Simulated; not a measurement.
# Bi2Te6P3, PBE: a self-consistent calculation at fixed positions

Program: an electronic-structure code (development build), plane waves with its own PAW datasets. The cell is a known structure type with other elements put in, then strained and with its atoms displaced. It was generated, and needn't be a real material.

## Input

Lengths are in Å, energies in eV and positions fractional. Keys for the starting density, mixing and convergence are left out.

```yaml
crystal:
  lattice:
    - [2.009915, 3.619427, 0.092161]
    - [-2.035345, 3.634109, 0.123354]
    - [-0.142182, -1.816887, 20.23616]
  atoms:
    - { symbol: Bi, position: [0.992004, 0.013602, 0.9927] }
    - { symbol: Te, position: [0.115246, 0.116818, 0.267304] }
    - { symbol: Te, position: [0.351032, 0.413803, 0.074581] }
    - { symbol: Te, position: [0.629804, 0.69115, 0.916621] }
    - { symbol: Bi, position: [0.309405, 0.263177, 0.837448] }
    - { symbol: Te, position: [0.947396, 0.909825, 0.743658] }
    - { symbol: Te, position: [0.78929, 0.829347, 0.433547] }
    - { symbol: P, position: [0.726736, 0.756039, 0.172785] }
    - { symbol: P, position: [0.457189, 0.433778, 0.354154] }
    - { symbol: Te, position: [0.205318, 0.201369, 0.569055] }
    - { symbol: P, position: [0.44561, 0.568171, 0.645848] }
kpoints:
  mp_grid: { grid: [5, 5, 1], shift: [0.5, 0.0, 0.5] }
magnetization:
  spin_polarized: false
scf:
  occupations: { method: fermi_dirac }
  lower_state_search: "off"
hamiltonian:
  pseudopotentials: { kind: paw }
  xc: pbe
basis:
  ecutwfc: 420
```

## Result

- Free energy: -68934.4080 eV per cell, -6266.7644 eV per atom (its zero depends on the PAW datasets)
- Energy extrapolated to zero smearing: -68934.2971 eV per cell
- Valence electrons: 141
- k-points at the start of the run: 13
- Spin: not polarised

Electrons near each atom are the smooth valence density's integral over a sphere (radii in Å: Bi 1.40, Te 1.40, P 1.39). The spheres may overlap, only waves up to 11 Å⁻¹ are summed, and the values aren't ionic charges.

| Atom | Electrons |
|---|---|
| Bi 1 | 13.08 |
| Te 2 | 13.90 |
| Te 3 | 14.15 |
| Te 4 | 14.46 |
| Bi 5 | 13.00 |
| Te 6 | 14.10 |
| Te 7 | 13.94 |
| P 8 | 3.99 |
| P 9 | 4.13 |
| Te 10 | 13.95 |
| P 11 | 4.16 |

Long-wave Fourier components of the smooth valence density, as its integral over the cell times exp(-iG·r), in electrons:

| h k l | d, Å | Re | Im |
|---|---|---|---|
| 0 0 1 | 20.279 | 15.4 | 9.99 |
| 0 0 2 | 10.140 | 9.19 | 12.6 |
| 0 0 3 | 6.760 | 3.67 | 2.92 |
| 0 0 4 | 5.070 | 8.14 | -8.42 |
| 0 0 5 | 4.056 | 2.24 | -6.50 |
| 1 1 0 | 3.622 | -9.78 | 4.89 |
| 1 1 -1 | 3.603 | 19.3 | 3.68 |
| 0 1 0 | 3.544 | 16.4 | -5.37 |
| 1 1 1 | 3.529 | 6.85 | -0.47 |
| 1 0 0 | 3.519 | 11.0 | -11.4 |
| 0 1 -1 | 3.501 | -5.12 | -1.93 |
| 1 0 -1 | 3.492 | -7.91 | -2.10 |
| 0 1 1 | 3.482 | -12.6 | 2.68 |
| 1 1 -2 | 3.477 | -11.8 | 11.2 |

This state isn't known to be the ground state.
